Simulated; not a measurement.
# O2Nb2Na2, HSE06: a self-consistent calculation at fixed positions

Program: an electronic-structure code (development build), plane waves with its own PAW datasets. The cell is a known structure type with other elements put in, then strained and with its atoms displaced. It was generated, and needn't be a real material.

## Input

Lengths are in Å, energies in eV and positions fractional. Keys for the starting density, mixing and convergence are left out.

```yaml
crystal:
  lattice:
    - [3.889856, 0.042867, -0.012353]
    - [0.042867, 3.949688, 0.027241]
    - [-0.020786, 0.045835, 6.417845]
  atoms:
    - { symbol: O, position: [0.992393, 0.631467, 0.271591] }
    - { symbol: O, position: [0.515461, 0.026817, 0.796782] }
    - { symbol: Nb, position: [0.024562, 0.995746, 0.950504] }
    - { symbol: Nb, position: [0.58508, 0.474482, 0.989422] }
    - { symbol: Na, position: [0.103562, 0.573845, 0.660518] }
    - { symbol: Na, position: [0.539296, 0.958501, 0.332438] }
kpoints:
  mp_grid: { grid: [3, 3, 2], shift: [0, 0, 0] }
magnetization:
  spin_polarized: false
scf:
  occupations: { method: fermi_dirac }
hamiltonian:
  pseudopotentials: { kind: paw }
  xc: hse06
basis:
  ecutwfc: 420
```

## Result

The hybrid ran on the mesh above. Its free energy and density were then corrected to a 5×5×3 mesh, by adding the change that a PBE run showed between the two meshes.

- Free energy: -13212.4708 eV per cell, -2202.0785 eV per atom (its zero depends on the PAW datasets)
- Valence electrons: 56
- k-points at the start of the run: 10
- Spin: not polarised

Electrons near each atom are the smooth valence density's integral over a sphere (radii in Å: O 0.95, Nb 1.40, Na 1.40). The spheres may overlap, only waves up to 11 Å⁻¹ are summed, and the values aren't ionic charges.

| Atom | Electrons |
|---|---|
| O 1 | 5.51 |
| O 2 | 5.68 |
| Nb 3 | 11.54 |
| Nb 4 | 11.46 |
| Na 5 | 8.56 |
| Na 6 | 8.46 |

Long-wave Fourier components of the smooth valence density, as its integral over the cell times exp(-iG·r), in electrons:

| h k l | d, Å | Re | Im |
|---|---|---|---|
| 0 0 1 | 6.417 | 14.1 | 3.59 |
| 0 1 0 | 3.949 | 2.08 | 6.92 |
| 1 0 0 | 3.889 | 0.09 | 1.30 |
| 0 1 1 | 3.385 | 4.64 | -6.10 |
| 0 1 -1 | 3.342 | -1.63 | -2.67 |
| 1 0 -1 | 3.336 | -5.81 | 1.18 |
| 1 0 1 | 3.316 | 3.93 | 7.34 |
| 0 0 2 | 3.209 | -1.73 | 8.97 |
| 1 1 0 | 2.802 | -4.66 | 6.84 |
| 1 -1 0 | 2.741 | -8.45 | -4.22 |
| 1 1 1 | 2.573 | 11.7 | -1.53 |
| 1 1 -1 | 2.563 | 16.9 | -9.91 |
| 1 -1 -1 | 2.534 | 14.8 | -6.36 |
| 0 1 2 | 2.508 | -1.73 | 8.67 |

This state isn't known to be the ground state.
